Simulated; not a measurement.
# Si2LuBr2, PBE with spin-orbit coupling: a self-consistent calculation at fixed positions

Program: an electronic-structure code (development build), plane waves with its own PAW datasets. The cell is a known structure type with other elements put in, then strained and with its atoms displaced. It was generated, and needn't be a real material.

## Input

Lengths are in Å, energies in eV and positions fractional. Keys for the starting density, mixing and convergence are left out.

```yaml
crystal:
  lattice:
    - [0.066982, 4.419308, 0.013521]
    - [4.321245, 0.066982, 0.052998]
    - [2.129804, 2.226738, -5.44781]
  atoms:
    - { symbol: Si, position: [0.369782, 0.3734, 0.26586] }
    - { symbol: Si, position: [0.617632, 0.630913, 0.73976] }
    - { symbol: Lu, position: [0.005716, 0.007296, 0.995847] }
    - { symbol: Br, position: [0.740465, 0.243146, 0.498061] }
    - { symbol: Br, position: [0.257535, 0.749733, 0.497181] }
kpoints:
  mp_grid: { grid: [5, 5, 4], shift: [0.0, 0.5, 0.5] }
magnetization:
  noncollinear: true
  spin_orbit: true
scf:
  occupations: { method: fermi_dirac, width: 0.0419 }
hamiltonian:
  pseudopotentials: { kind: paw_fr }
  xc: pbe
basis:
  ecutwfc: 420
```

## Result

- Free energy: -21584.5500 eV per cell, -4316.9100 eV per atom (its zero depends on the PAW datasets)
- Energy extrapolated to zero smearing: -21584.5413 eV per cell
- Valence electrons: 47
- k-points at the start of the run: 50
- Spin: spinor wavefunctions, with every site's spin moment under 0.01 μB

Electrons near each atom are the smooth valence density's integral over a sphere (radii in Å: Si 1.40, Lu 1.40, Br 1.40). The spheres may overlap, only waves up to 11 Å⁻¹ are summed, and the values aren't ionic charges.

| Atom | Electrons |
|---|---|
| Si 1 | 3.25 |
| Si 2 | 3.22 |
| Lu 3 | 22.63 |
| Br 4 | 6.33 |
| Br 5 | 6.34 |

Long-wave Fourier components of the smooth valence density, as its integral over the cell times exp(-iG·r), in electrons:

| h k l | d, Å | Re | Im |
|---|---|---|---|
| 0 0 1 | 5.480 | 10.8 | 0.42 |
| 1 0 0 | 4.105 | 16.4 | -0.83 |
| 1 0 1 | 4.090 | 17.6 | -0.25 |
| 0 1 0 | 4.051 | 17.1 | -0.86 |
| 0 1 1 | 3.986 | 16.8 | -0.31 |
| 1 1 1 | 3.136 | 13.7 | -1.22 |
| 1 -1 0 | 3.042 | 13.5 | 0.37 |
| 1 0 -1 | 2.823 | 18.0 | -0.96 |
| 0 1 -1 | 2.823 | 17.6 | -1.17 |
| 1 0 2 | 2.808 | 17.5 | 0.26 |
| 0 1 2 | 2.757 | 17.5 | 0.06 |
| 1 1 0 | 2.747 | 20.8 | -1.19 |
| 0 0 2 | 2.740 | 19.5 | 1.06 |
| 1 1 2 | 2.698 | 20.3 | -0.20 |

This state isn't known to be the ground state.
